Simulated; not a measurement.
# CeSi2Se2C, BLYP: a self-consistent calculation at fixed positions

Program: an electronic-structure code (development build), plane waves with its own PAW datasets. The cell is a known structure type with other elements put in, then strained and with its atoms displaced. It was generated, and needn't be a real material.

## Input

Lengths are in Å, energies in eV and positions fractional. Keys for the starting density, mixing and convergence are left out.

```yaml
crystal:
  lattice:
    - [4.410479, -0.004149, 0.002437]
    - [-0.004149, 4.430792, -0.007884]
    - [0.003211, -0.010384, 5.804462]
  atoms:
    - { symbol: Ce, position: [0.99488, 0.00131, 0.994694] }
    - { symbol: Si, position: [0.494856, 0.48262, 0.22191] }
    - { symbol: Si, position: [0.491005, 0.510033, 0.768204] }
    - { symbol: Se, position: [0.035382, 0.499644, 0.50471] }
    - { symbol: Se, position: [0.513102, 0.989413, 0.489929] }
    - { symbol: C, position: [0.98916, 0.99668, 0.505384] }
kpoints:
  mp_grid: { grid: [4, 4, 3], shift: [0.5, 0.0, 0.5] }
magnetization:
  spin_polarized: false
scf:
  occupations: { method: fermi_dirac }
  lower_state_search: "off"
hamiltonian:
  pseudopotentials: { kind: paw }
  xc: blyp
basis:
  ecutwfc: 420
```

## Result

- Free energy: -19081.4540 eV per cell, -3180.2423 eV per atom (its zero depends on the PAW datasets)
- Energy extrapolated to zero smearing: -19081.3062 eV per cell
- Valence electrons: 56
- k-points at the start of the run: 24
- Spin: not polarised

Electrons near each atom are the smooth valence density's integral over a sphere (radii in Å: Ce 1.40, Si 1.40, Se 1.40, C 1.06). The spheres may overlap, only waves up to 11 Å⁻¹ are summed, and the values aren't ionic charges.

| Atom | Electrons |
|---|---|
| Ce 1 | 9.26 |
| Si 2 | 3.20 |
| Si 3 | 3.22 |
| Se 4 | 15.14 |
| Se 5 | 15.17 |
| C 6 | 3.64 |

Long-wave Fourier components of the smooth valence density, as its integral over the cell times exp(-iG·r), in electrons:

| h k l | d, Å | Re | Im |
|---|---|---|---|
| 0 0 1 | 5.804 | -22.0 | -0.03 |
| 0 1 0 | 4.431 | 6.05 | 0.73 |
| 1 0 0 | 4.410 | 5.72 | -1.55 |
| 0 1 -1 | 3.528 | 2.76 | -0.07 |
| 0 1 1 | 3.516 | 2.30 | -1.71 |
| 1 0 1 | 3.514 | 2.90 | 2.97 |
| 1 0 -1 | 3.510 | 2.57 | 0.25 |
| 1 -1 0 | 3.129 | -12.1 | 4.49 |
| 1 1 0 | 3.123 | -12.2 | 3.09 |
| 0 0 2 | 2.902 | 25.8 | 0.73 |
| 1 -1 1 | 2.758 | 22.0 | -3.17 |
| 1 1 -1 | 2.752 | 22.2 | -3.05 |
| 1 -1 -1 | 2.750 | 22.3 | -4.28 |
| 1 1 1 | 2.748 | 22.3 | -1.87 |

This state isn't known to be the ground state.
